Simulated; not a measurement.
# K2PdS2, BLYP: a self-consistent calculation at fixed positions

Program: an electronic-structure code (development build), plane waves with its own PAW datasets. The cell is a known structure type with other elements put in, then strained and with its atoms displaced. It was generated, and needn't be a real material.

## Input

Lengths are in Å, energies in eV and positions fractional. Keys for the starting density, mixing and convergence are left out.

```yaml
crystal:
  lattice:
    - [0.010116, -0.027665, 3.577613]
    - [4.642705, -3.528587, 1.829287]
    - [4.669712, 3.577717, -1.802885]
  atoms:
    - { symbol: K, position: [0.50416, 0.664905, 0.689663] }
    - { symbol: K, position: [0.495259, 0.294945, 0.290465] }
    - { symbol: Pd, position: [0.030376, 0.011203, 0.999859] }
    - { symbol: S, position: [0.751372, 0.799559, 0.239243] }
    - { symbol: S, position: [0.286677, 0.200057, 0.780553] }
kpoints:
  mp_grid: { grid: [6, 3, 3], shift: [0.5, 0.5, 0.5] }
magnetization:
  spin_polarized: false
scf:
  occupations: { method: gaussian, width: 0.0161 }
  lower_state_search: "off"
hamiltonian:
  pseudopotentials: { kind: paw }
  xc: blyp
basis:
  ecutwfc: 420
```

## Result

- Free energy: -11892.2654 eV per cell, -2378.4531 eV per atom (its zero depends on the PAW datasets)
- Energy extrapolated to zero smearing: -11892.2654 eV per cell
- Valence electrons: 48
- k-points at the start of the run: 27
- Spin: not polarised

Electrons near each atom are the smooth valence density's integral over a sphere (radii in Å: K 1.40, Pd 1.40, S 1.32). The spheres may overlap, only waves up to 11 Å⁻¹ are summed, and the values aren't ionic charges.

| Atom | Electrons |
|---|---|
| K 1 | 7.87 |
| K 2 | 7.88 |
| Pd 3 | 17.56 |
| S 4 | 5.40 |
| S 5 | 5.51 |

Long-wave Fourier components of the smooth valence density, as the integral over the cell of the density times exp(-iG·r), in electrons:

| h k l | d, Å | Re | Im |
|---|---|---|---|
| 0 0 1 | 5.664 | 12.4 | -0.36 |
| 0 1 0 | 5.606 | 12.9 | -1.83 |
| 0 1 1 | 4.656 | 13.4 | -3.47 |
| 0 1 -1 | 3.539 | 18.2 | -0.60 |
| 1 1 0 | 3.346 | 9.99 | -2.00 |
| 1 0 -1 | 3.333 | 9.68 | -2.26 |
| 1 1 -1 | 3.213 | -0.71 | -3.77 |
| 1 0 0 | 3.173 | 0.79 | -2.25 |
| 0 1 2 | 2.854 | 18.9 | 1.33 |
| 0 0 2 | 2.832 | -1.17 | -0.36 |
| 0 2 1 | 2.832 | 21.2 | 0.99 |
| 0 2 0 | 2.803 | 0.81 | -3.16 |
| 1 2 0 | 2.645 | 14.0 | -1.59 |
| 1 0 -2 | 2.644 | 16.7 | -2.84 |

This state isn't known to be the ground state.
